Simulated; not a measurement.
# Ca2Li4P4, PBE: a self-consistent calculation at fixed positions

Program: an electronic-structure code (development build), plane waves with its own PAW datasets. The cell is a known structure type with other elements put in, then strained and with its atoms displaced. It was generated, and needn't be a real material.

## Input

Lengths are in Å, energies in eV and positions fractional. Keys for the starting density, mixing and convergence are left out.

```yaml
crystal:
  lattice:
    - [1.897895, 3.167751, -0.02409]
    - [-1.856502, 3.143853, -0.002722]
    - [-0.092485, -0.066999, 16.255586]
  atoms:
    - { symbol: Ca, position: [0.021281, 0.981318, 0.495114] }
    - { symbol: Ca, position: [0.987307, 0.011069, 0.007756] }
    - { symbol: Li, position: [0.688428, 0.63173, 0.331601] }
    - { symbol: Li, position: [0.336719, 0.28843, 0.83996] }
    - { symbol: Li, position: [0.626498, 0.702828, 0.174339] }
    - { symbol: Li, position: [0.287314, 0.419178, 0.678742] }
    - { symbol: P, position: [0.26724, 0.383866, 0.395674] }
    - { symbol: P, position: [0.645893, 0.665339, 0.901073] }
    - { symbol: P, position: [0.284084, 0.335479, 0.098926] }
    - { symbol: P, position: [0.633827, 0.698962, 0.595715] }
kpoints:
  mp_grid: { grid: [6, 6, 2], shift: [0.5, 0.0, 0.0] }
magnetization:
  spin_polarized: false
scf:
  occupations: { method: fermi_dirac }
  lower_state_search: "off"
hamiltonian:
  pseudopotentials: { kind: paw }
  xc: pbe
basis:
  ecutwfc: 420
```

## Result

- Free energy: -7476.9263 eV per cell, -747.6926 eV per atom (its zero depends on the PAW datasets)
- Energy extrapolated to zero smearing: -7476.7957 eV per cell
- Valence electrons: 52
- k-points at the start of the run: 36
- Spin: not polarised

Electrons near each atom are the smooth valence density's integral over a sphere (radii in Å: Ca 1.40, Li 1.40, P 1.39). The spheres may overlap, only waves up to 11 Å⁻¹ are summed, and the values aren't ionic charges.

| Atom | Electrons |
|---|---|
| Ca 1 | 8.83 |
| Ca 2 | 8.84 |
| Li 3 | 3.03 |
| Li 4 | 3.01 |
| Li 5 | 2.80 |
| Li 6 | 2.70 |
| P 7 | 4.49 |
| P 8 | 4.41 |
| P 9 | 4.50 |
| P 10 | 4.38 |

Long-wave Fourier components of the smooth valence density, as its integral over the cell times exp(-iG·r), in electrons:

| h k l | d, Å | Re | Im |
|---|---|---|---|
| 0 0 1 | 16.254 | 0.24 | -1.03 |
| 0 0 2 | 8.127 | 17.9 | 0.29 |
| 0 0 3 | 5.418 | 0.07 | -1.56 |
| 0 0 4 | 4.064 | 0.45 | -0.45 |
| 0 0 5 | 3.251 | -0.80 | -1.85 |
| 1 0 0 | 3.245 | 5.15 | -1.64 |
| 0 1 0 | 3.208 | 3.60 | 1.33 |
| 1 0 -1 | 3.191 | -2.03 | 2.07 |
| 1 0 1 | 3.173 | 0.73 | -0.05 |
| 1 1 0 | 3.155 | 3.81 | -0.86 |
| 0 1 1 | 3.151 | 2.10 | -2.21 |
| 0 1 -1 | 3.144 | -0.15 | -1.95 |
| 1 1 -1 | 3.103 | 1.18 | -0.14 |
| 1 1 1 | 3.093 | -2.39 | -0.05 |

This state isn't known to be the ground state.
